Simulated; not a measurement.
# Ca10Sb6, a composed functional: a self-consistent calculation at fixed positions

Program: an electronic-structure code (development build), plane waves with its own PAW datasets. The cell matches entry 4002403 of the Crystallography Open Database, at 0.984 times its volume per atom.

## Input

Lengths are in Å, energies in eV and positions fractional. Keys for the starting density, mixing and convergence are left out.

```yaml
crystal:
  lattice:
    - [8.98243891, 0.0, 0.0]
    - [-4.49121945, 7.77902165, 0.0]
    - [0.0, 0.0, 6.98746859]
  atoms:
    - { symbol: Ca, position: [0.2525, 0.0, 0.25] }
    - { symbol: Ca, position: [0.2525, 0.2525, 0.75] }
    - { symbol: Ca, position: [0.0, 0.2525, 0.25] }
    - { symbol: Ca, position: [0.7475, 0.0, 0.75] }
    - { symbol: Ca, position: [0.7475, 0.7475, 0.25] }
    - { symbol: Ca, position: [0.0, 0.7475, 0.75] }
    - { symbol: Sb, position: [0.61089, 0.0, 0.25] }
    - { symbol: Sb, position: [0.61089, 0.61089, 0.75] }
    - { symbol: Sb, position: [0.0, 0.61089, 0.25] }
    - { symbol: Sb, position: [0.38911, 0.0, 0.75] }
    - { symbol: Sb, position: [0.38911, 0.38911, 0.25] }
    - { symbol: Sb, position: [0.0, 0.38911, 0.75] }
    - { symbol: Ca, position: [0.3333, 0.6667, 0.0] }
    - { symbol: Ca, position: [0.6666, 0.3333, 0.5] }
    - { symbol: Ca, position: [0.6667, 0.3333, 0.0] }
    - { symbol: Ca, position: [0.3334, 0.6667, 0.5] }
kpoints:
  mp_grid: { grid: [3, 3, 3], shift: [0.0, 0.0, 0.5] }
magnetization:
  spin_polarized: false
scf:
  occupations: { method: cold, width: 0.0147 }
  lower_state_search: "off"
hamiltonian:
  pseudopotentials: { kind: paw }
  xc: { exchange: { pbe: 0.65, rpw86: 0.35 }, correlation: vwn5 }
basis:
  ecutwfc: 420
```

## Result

- Free energy: -57829.9673 eV per cell, -3614.3730 eV per atom (its zero depends on the PAW datasets)
- Energy extrapolated to zero smearing: -57829.9667 eV per cell
- Valence electrons: 190
- k-points at the start of the run: 10
- Spin: not polarised

Electrons near each atom are the smooth valence density's integral over a sphere (radii in Å: Ca 1.40, Sb 1.40). The spheres may overlap, only waves up to 11 Å⁻¹ are summed, and the values aren't ionic charges.

| Atom | Electrons |
|---|---|
| Ca 1 | 8.44 |
| Ca 2 | 8.44 |
| Ca 3 | 8.44 |
| Ca 4 | 8.44 |
| Ca 5 | 8.44 |
| Ca 6 | 8.44 |
| Sb 7 | 13.32 |
| Sb 8 | 13.32 |
| Sb 9 | 13.32 |
| Sb 10 | 13.32 |
| Sb 11 | 13.32 |
| Sb 12 | 13.32 |
| Ca 13 | 8.46 |
| Ca 14 | 8.46 |
| Ca 15 | 8.46 |
| Ca 16 | 8.46 |

Long-wave Fourier components of the smooth valence density, as its integral over the cell times exp(-iG·r), in electrons:

| h k l | d, Å | Re | Im |
|---|---|---|---|
| 0 1 0 | 7.779 | -15.2 | 0.00 |
| 1 0 0 | 7.779 | -15.2 | 0.00 |
| 1 -1 0 | 7.779 | -15.2 | 0.00 |
| 1 1 0 | 4.491 | -17.6 | 0.00 |
| 1 -2 0 | 4.491 | -17.6 | 0.00 |
| 2 -1 0 | 4.491 | -17.6 | 0.00 |
| 0 2 0 | 3.889 | 2.41 | 0.00 |
| 2 0 0 | 3.889 | 2.42 | 0.00 |
| 2 -2 0 | 3.889 | 2.42 | 0.00 |
| 1 1 1 | 3.778 | 21.5 | 0.00 |
| 1 1 -1 | 3.778 | -21.5 | 0.00 |
| 1 -2 1 | 3.778 | 21.5 | 0.00 |
| 1 -2 -1 | 3.778 | -21.5 | 0.00 |
| 2 -1 1 | 3.778 | -21.5 | 0.00 |

This state isn't known to be the ground state.
